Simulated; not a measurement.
# Br2Mg, PBE: a self-consistent calculation at fixed positions

Program: an electronic-structure code (development build), plane waves with its own PAW datasets. The cell is a known structure type with other elements put in, then strained and with its atoms displaced. It was generated, and needn't be a real material.

## Input

Lengths are in Å, energies in eV and positions fractional. Keys for the starting density, mixing and convergence are left out.

```yaml
crystal:
  lattice:
    - [1.69764, 3.157004, -0.091351]
    - [-1.887673, 3.26672, 0.093418]
    - [-0.238009, -2.139292, 6.41001]
  atoms:
    - { symbol: Br, position: [0.268782, 0.273282, 0.818142] }
    - { symbol: Br, position: [0.709333, 0.729835, 0.175535] }
    - { symbol: Mg, position: [0.000744, 0.989657, 0.00155] }
kpoints:
  mp_grid: { grid: [6, 6, 3], shift: [0.0, 0.0, 0.5] }
magnetization:
  spin_polarized: false
scf:
  occupations: { method: gaussian, width: 0.0577 }
  lower_state_search: "off"
hamiltonian:
  pseudopotentials: { kind: paw }
  xc: pbe
basis:
  ecutwfc: 420
```

## Result

- Free energy: -7492.4662 eV per cell, -2497.4887 eV per atom (its zero depends on the PAW datasets)
- Energy extrapolated to zero smearing: -7492.4662 eV per cell
- Valence electrons: 24
- k-points at the start of the run: 56
- Spin: not polarised

Electrons near each atom are the smooth valence density's integral over a sphere (radii in Å: Br 1.40, Mg 1.40). The spheres may overlap, only waves up to 11 Å⁻¹ are summed, and the values aren't ionic charges.

| Atom | Electrons |
|---|---|
| Br 1 | 6.37 |
| Br 2 | 6.40 |
| Mg 3 | 9.84 |

Long-wave Fourier components of the smooth valence density, as its integral over the cell times exp(-iG·r), in electrons:

| h k l | d, Å | Re | Im |
|---|---|---|---|
| 0 0 1 | 6.387 | 13.9 | 0.02 |
| 0 1 0 | 3.202 | 6.40 | 0.49 |
| 0 0 2 | 3.193 | 3.40 | -0.30 |
| 1 1 -1 | 3.165 | 6.45 | 0.47 |
| 1 1 0 | 3.038 | 1.46 | 0.10 |
| 1 0 -1 | 2.973 | 1.50 | -0.24 |
| 1 0 0 | 2.965 | 5.94 | -0.11 |
| 0 1 -1 | 2.960 | 1.63 | 0.70 |
| 0 1 1 | 2.774 | 11.0 | 0.42 |
| 1 1 -2 | 2.670 | 10.5 | 0.61 |
| 1 0 -2 | 2.488 | 4.00 | 0.01 |
| 1 0 1 | 2.473 | 9.40 | 0.17 |
| 1 1 1 | 2.455 | 3.82 | 0.12 |
| 0 1 -2 | 2.359 | 3.97 | 0.66 |

This state isn't known to be the ground state.
